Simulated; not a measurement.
# IrF6Ba, PBE with spin-orbit coupling: a self-consistent calculation at fixed positions

Program: an electronic-structure code (development build), plane waves with its own PAW datasets. The cell matches entry 2016268 of the Crystallography Open Database, at 1.025 times its volume per atom.

## Input

Lengths are in Å, energies in eV and positions fractional. Keys for the starting density, mixing and convergence are left out.

```yaml
crystal:
  lattice:
    - [3.72872899, 2.15278709, 2.4475364]
    - [-3.72872899, 2.15278709, 2.4475364]
    - [0.0, -4.3055641, 2.4475364]
  atoms:
    - { symbol: Ir, position: [0.0, 0.0, 0.0], spin: 1, spin_axis: [0.0, -0.86935, 0.49419] }
    - { symbol: F, position: [0.2369, 0.3236, 0.9315] }
    - { symbol: F, position: [0.9315, 0.2369, 0.3236] }
    - { symbol: F, position: [0.3236, 0.9315, 0.2369] }
    - { symbol: F, position: [0.7631, 0.6764, 0.0685] }
    - { symbol: F, position: [0.0685, 0.7631, 0.6764] }
    - { symbol: F, position: [0.6764, 0.0685, 0.7631] }
    - { symbol: Ba, position: [0.5, 0.5001, 0.5] }
kpoints:
  mp_grid: { grid: [4, 4, 4], shift: [0.0, 0.0, 0.0] }
magnetization:
  noncollinear: true
  spin_orbit: true
scf:
  occupations: { method: fermi_dirac, width: 0.0928 }
hamiltonian:
  pseudopotentials: { kind: paw_fr }
  xc: pbe
basis:
  ecutwfc: 420
```

## Result

- Free energy: -22775.1310 eV per cell, -2846.8914 eV per atom (its zero depends on the PAW datasets)
- Energy extrapolated to zero smearing: -22775.1135 eV per cell
- Valence electrons: 69
- k-points at the start of the run: 64
- Spin: spinor wavefunctions
- Total spin moment of the cell: about (0.0, -0.2, 0.0) μB

Electrons near each atom are the smooth valence density's integral over a sphere (radii in Å: Ir 1.40, F 0.96, Ba 1.40). The spheres may overlap, only waves up to 11 Å⁻¹ are summed, and the values aren't ionic charges. The spin moments are the program's own, under a smooth weight round each atom that overlaps its neighbours', so an atom can show some of a neighbour's spin and they needn't add up to the total.

| Atom | Electrons | Spin moment (x, y, z), μB |
|---|---|---|
| Ir 1 | 16.43 | 0.00, -0.13, 0.00 |
| F 2 | 6.72 | 0.01, -0.04, -0.03 |
| F 3 | 6.72 | -0.03, -0.01, 0.02 |
| F 4 | 6.72 | 0.02, 0.00, 0.01 |
| F 5 | 6.72 | 0.01, -0.04, -0.03 |
| F 6 | 6.72 | -0.03, -0.01, 0.02 |
| F 7 | 6.72 | 0.02, 0.00, 0.01 |
| Ba 8 | 7.29 | 0.00, 0.00, 0.00 |

Long-wave Fourier components of the smooth valence density, as its integral over the cell times exp(-iG·r), in electrons:

| h k l | d, Å | Re | Im |
|---|---|---|---|
| 0 1 0 | 4.849 | 14.1 | 0.00 |
| 1 0 0 | 4.849 | 14.1 | 0.00 |
| 0 0 1 | 4.849 | 14.1 | 0.00 |
| 0 1 -1 | 3.729 | 13.0 | 0.00 |
| 1 0 -1 | 3.729 | 13.0 | 0.00 |
| 1 -1 0 | 3.729 | 13.0 | 0.00 |
| 1 1 0 | 3.192 | 8.74 | 0.00 |
| 0 1 1 | 3.192 | 8.74 | 0.00 |
| 1 0 1 | 3.192 | 8.74 | 0.00 |
| 1 1 -1 | 2.956 | 15.5 | 0.00 |
| 1 -1 1 | 2.956 | 15.5 | 0.00 |
| 1 -1 -1 | 2.956 | 15.5 | 0.00 |
| 1 1 1 | 2.447 | -23.1 | 0.00 |
| 0 2 0 | 2.425 | 0.91 | 0.00 |

This state isn't known to be the ground state.
